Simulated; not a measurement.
# Cs2Eu2Cl6, r2SCAN +U: a self-consistent calculation at fixed positions

Program: an electronic-structure code (development build), plane waves with its own PAW datasets. The cell is strained, with displaced atoms. It was generated, and needn't be a real material.

## Input

Lengths are in Å, energies in eV and positions fractional. Keys for the starting density, mixing and convergence are left out.

```yaml
crystal:
  lattice:
    - [5.560234, -0.055968, -5.696705]
    - [0.010968, 5.559364, 0.066566]
    - [5.674949, 0.077903, 5.810788]
  atoms:
    - { symbol: Cs, position: [0.99793, 0.009078, 0.019032] }
    - { symbol: Cs, position: [0.482199, 0.001583, 0.487077] }
    - { symbol: Eu, position: [0.496217, 0.525818, 0.995418], spin: 7.0 }
    - { symbol: Eu, position: [0.977828, 0.500808, 0.47727], spin: -7.0 }
    - { symbol: Cl, position: [0.281315, 0.500316, 0.243764] }
    - { symbol: Cl, position: [0.731944, 0.530121, 0.741336] }
    - { symbol: Cl, position: [0.269048, 0.504529, 0.760996] }
    - { symbol: Cl, position: [0.748888, 0.520131, 0.24406] }
    - { symbol: Cl, position: [0.010876, 0.03142, 0.47656] }
    - { symbol: Cl, position: [0.475398, 0.007528, 0.016908] }
kpoints:
  mp_grid: { grid: [3, 3, 3], shift: [0.0, 0.0, 0.5] }
magnetization:
  spin_polarized: true
scf:
  occupations: { method: fermi_dirac }
hamiltonian:
  pseudopotentials: { kind: paw }
  xc: r2scan
  hubbard:
    projectors: all-electron-ortho-atomic
    sites: [{ species: Eu, l: f, u_eff: 2.81 }]
total_charge: 1
basis:
  ecutwfc: 500
```

## Result

- Free energy: -35462.6061 eV per cell, -3546.2606 eV per atom (its zero depends on the PAW datasets)
- Energy extrapolated to zero smearing: -35462.5404 eV per cell
- Valence electrons: 93
- k-points at the start of the run: 14
- Spin: collinear
- Total spin moment of the cell: about -0.2 μB

Electrons near each atom are the smooth valence density's integral over a sphere (radii in Å: Cs 1.40, Eu 1.40, Cl 1.28). The spheres may overlap, only waves up to 11 Å⁻¹ are summed, and the values aren't ionic charges. The spin moments are the program's own, from other spheres that don't overlap.

| Atom | Electrons | Spin moment, μB |
|---|---|---|
| Cs 1 | 6.65 | 0.00 |
| Cs 2 | 6.65 | 0.00 |
| Eu 3 | 14.62 | 6.33 |
| Eu 4 | 14.64 | -6.52 |
| Cl 5 | 6.23 | -0.01 |
| Cl 6 | 6.21 | 0.00 |
| Cl 7 | 6.24 | -0.01 |
| Cl 8 | 6.27 | 0.01 |
| Cl 9 | 6.25 | 0.03 |
| Cl 10 | 6.24 | -0.02 |

Long-wave Fourier components of the smooth valence density, as its integral over the cell times exp(-iG·r), in electrons:

| h k l | d, Å | Re | Im |
|---|---|---|---|
| 0 0 1 | 8.119 | 0.75 | -4.82 |
| 1 0 0 | 7.958 | -2.90 | -0.35 |
| 1 0 -1 | 5.752 | -26.7 | 0.30 |
| 1 0 1 | 5.617 | -26.2 | -5.72 |
| 0 1 0 | 5.558 | -26.4 | 2.44 |
| 0 1 1 | 4.628 | -1.09 | 1.59 |
| 1 -1 0 | 4.586 | 3.80 | 0.08 |
| 0 1 -1 | 4.546 | 0.42 | 3.44 |
| 1 1 0 | 4.528 | 0.60 | -6.27 |
| 0 0 2 | 4.059 | 22.4 | 3.50 |
| 1 -1 -1 | 4.045 | 23.5 | 1.86 |
| 2 0 0 | 3.979 | 22.8 | 7.70 |
| 1 1 1 | 3.958 | 22.4 | 3.22 |
| 1 1 -1 | 3.951 | 23.4 | -0.03 |

This state isn't known to be the ground state.
